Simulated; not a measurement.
# BiAs2Cl2, ωPBEh: a self-consistent calculation at fixed positions

Program: an electronic-structure code (development build), plane waves with its own PAW datasets. The cell is a known structure type with other elements put in, then strained and with its atoms displaced. It was generated, and needn't be a real material.

## Input

Lengths are in Å, energies in eV and positions fractional. Keys for the starting density, mixing and convergence are left out.

```yaml
crystal:
  lattice:
    - [4.641785, 4.460445, -0.008457]
    - [4.666941, -4.485601, 0.013727]
    - [-0.002635, 0.011092, -4.624029]
  atoms:
    - { symbol: Bi, position: [0.995244, 0.016271, 0.981085] }
    - { symbol: As, position: [0.280508, 0.766762, 0.99159] }
    - { symbol: As, position: [0.725402, 0.240272, 0.994456] }
    - { symbol: Cl, position: [0.236272, 0.24545, 0.514245] }
    - { symbol: Cl, position: [0.762813, 0.794182, 0.456374] }
kpoints:
  mp_grid: { grid: [2, 2, 3], shift: [0, 0, 0] }
magnetization:
  spin_polarized: false
scf:
  occupations: { method: fermi_dirac, width: 0.0558 }
hamiltonian:
  pseudopotentials: { kind: paw }
  xc: wpbeh
basis:
  ecutwfc: 420
```

## Result

The hybrid ran on the mesh above. Its free energy and density were then corrected to a 3×3×4 mesh, by adding the change that a PBE run showed between the two meshes.

- Free energy: -24258.7750 eV per cell, -4851.7550 eV per atom (its zero depends on the PAW datasets)
- Valence electrons: 59
- k-points at the start of the run: 8
- Spin: not polarised

Electrons near each atom are the smooth valence density's integral over a sphere (radii in Å: Bi 1.40, As 1.40, Cl 1.28). The spheres may overlap, only waves up to 11 Å⁻¹ are summed, and the values aren't ionic charges.

| Atom | Electrons |
|---|---|
| Bi 1 | 13.01 |
| As 2 | 13.65 |
| As 3 | 13.92 |
| Cl 4 | 6.12 |
| Cl 5 | 6.12 |

Long-wave Fourier components of the smooth valence density, as its integral over the cell times exp(-iG·r), in electrons:

| h k l | d, Å | Re | Im |
|---|---|---|---|
| 0 1 0 | 6.468 | 16.6 | -1.62 |
| 1 0 0 | 6.432 | 8.99 | 0.50 |
| 1 1 0 | 4.654 | 24.2 | -0.48 |
| 0 0 1 | 4.624 | 24.8 | 1.40 |
| 1 -1 0 | 4.473 | -3.26 | 2.65 |
| 0 1 -1 | 3.769 | 8.55 | -1.65 |
| 1 0 1 | 3.759 | 6.77 | 1.44 |
| 0 1 1 | 3.754 | 11.6 | 0.17 |
| 1 0 -1 | 3.750 | 3.12 | -0.30 |
| 1 1 -1 | 3.282 | 35.8 | -4.87 |
| 1 1 1 | 3.279 | 36.9 | 0.24 |
| 0 2 0 | 3.234 | -19.4 | 1.01 |
| 1 -1 1 | 3.223 | -19.9 | -0.53 |
| 2 0 0 | 3.216 | -18.8 | 1.18 |

This state isn't known to be the ground state.
